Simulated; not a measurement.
# Zn2In4S8, a composed functional: a self-consistent calculation at fixed positions

Program: an electronic-structure code (development build), plane waves with its own PAW datasets. The cell is a known structure type with other elements put in, then strained and with its atoms displaced. It was generated, and needn't be a real material.

## Input

Lengths are in Å, energies in eV and positions fractional. Keys for the starting density, mixing and convergence are left out.

```yaml
crystal:
  lattice:
    - [0.018999, 5.374678, 5.541207]
    - [5.349755, 0.064711, 5.495495]
    - [5.449447, 5.428659, -0.034982]
  atoms:
    - { symbol: Zn, position: [0.97492, 0.984452, 0.013418] }
    - { symbol: Zn, position: [0.239793, 0.246212, 0.283924] }
    - { symbol: In, position: [0.659931, 0.603312, 0.624341] }
    - { symbol: In, position: [0.128881, 0.608269, 0.636617] }
    - { symbol: In, position: [0.638021, 0.618644, 0.131072] }
    - { symbol: In, position: [0.609304, 0.077789, 0.679977] }
    - { symbol: S, position: [0.376098, 0.385656, 0.405584] }
    - { symbol: S, position: [0.404441, 0.866117, 0.876289] }
    - { symbol: S, position: [0.379696, 0.397894, 0.853223] }
    - { symbol: S, position: [0.846042, 0.420559, 0.859359] }
    - { symbol: S, position: [0.838428, 0.391093, 0.384134] }
    - { symbol: S, position: [0.881165, 0.845106, 0.87428] }
    - { symbol: S, position: [0.369884, 0.87723, 0.36375] }
    - { symbol: S, position: [0.867574, 0.890337, 0.396546] }
kpoints:
  mp_grid: { grid: [3, 3, 3], shift: [0.0, 0.0, 0.5] }
magnetization:
  spin_polarized: false
scf:
  occupations: { method: methfessel_paxton, width: 0.1835 }
  lower_state_search: "off"
hamiltonian:
  pseudopotentials: { kind: paw }
  xc: { exchange: r2scan, correlation: pbe }
basis:
  ecutwfc: 500
```

## Result

- Free energy: -36353.6985 eV per cell, -2596.6927 eV per atom (its zero depends on the PAW datasets)
- Energy extrapolated to zero smearing: -36353.6985 eV per cell
- Valence electrons: 124
- k-points at the start of the run: 14
- Spin: not polarised

Electrons near each atom are the smooth valence density's integral over a sphere (radii in Å: Zn 1.40, In 1.40, S 1.32). The spheres may overlap, only waves up to 11 Å⁻¹ are summed, and the values aren't ionic charges.

| Atom | Electrons |
|---|---|
| Zn 1 | 10.92 |
| Zn 2 | 11.02 |
| In 3 | 11.45 |
| In 4 | 11.40 |
| In 5 | 11.39 |
| In 6 | 11.44 |
| S 7 | 5.39 |
| S 8 | 5.45 |
| S 9 | 5.35 |
| S 10 | 5.51 |
| S 11 | 5.43 |
| S 12 | 5.47 |
| S 13 | 5.35 |
| S 14 | 5.36 |

Long-wave Fourier components of the smooth valence density, as its integral over the cell times exp(-iG·r), in electrons:

| h k l | d, Å | Re | Im |
|---|---|---|---|
| 0 0 1 | 6.343 | -5.86 | 8.59 |
| 1 1 1 | 6.290 | -6.57 | -6.50 |
| 1 0 0 | 6.257 | -5.09 | 9.65 |
| 0 1 0 | 6.189 | -7.21 | 8.94 |
| 1 1 0 | 5.535 | -6.34 | 0.84 |
| 0 1 1 | 5.389 | 1.57 | 1.99 |
| 1 0 1 | 5.368 | -3.19 | 2.57 |
| 1 0 -1 | 3.890 | 17.2 | 6.93 |
| 2 1 1 | 3.858 | 18.7 | 6.15 |
| 0 1 -1 | 3.849 | 20.1 | 4.42 |
| 1 1 2 | 3.846 | 18.3 | -1.46 |
| 1 2 1 | 3.833 | 19.0 | -2.69 |
| 1 -1 0 | 3.762 | 18.6 | -2.14 |
| 1 1 -1 | 3.339 | 25.9 | -10.2 |

This state isn't known to be the ground state.
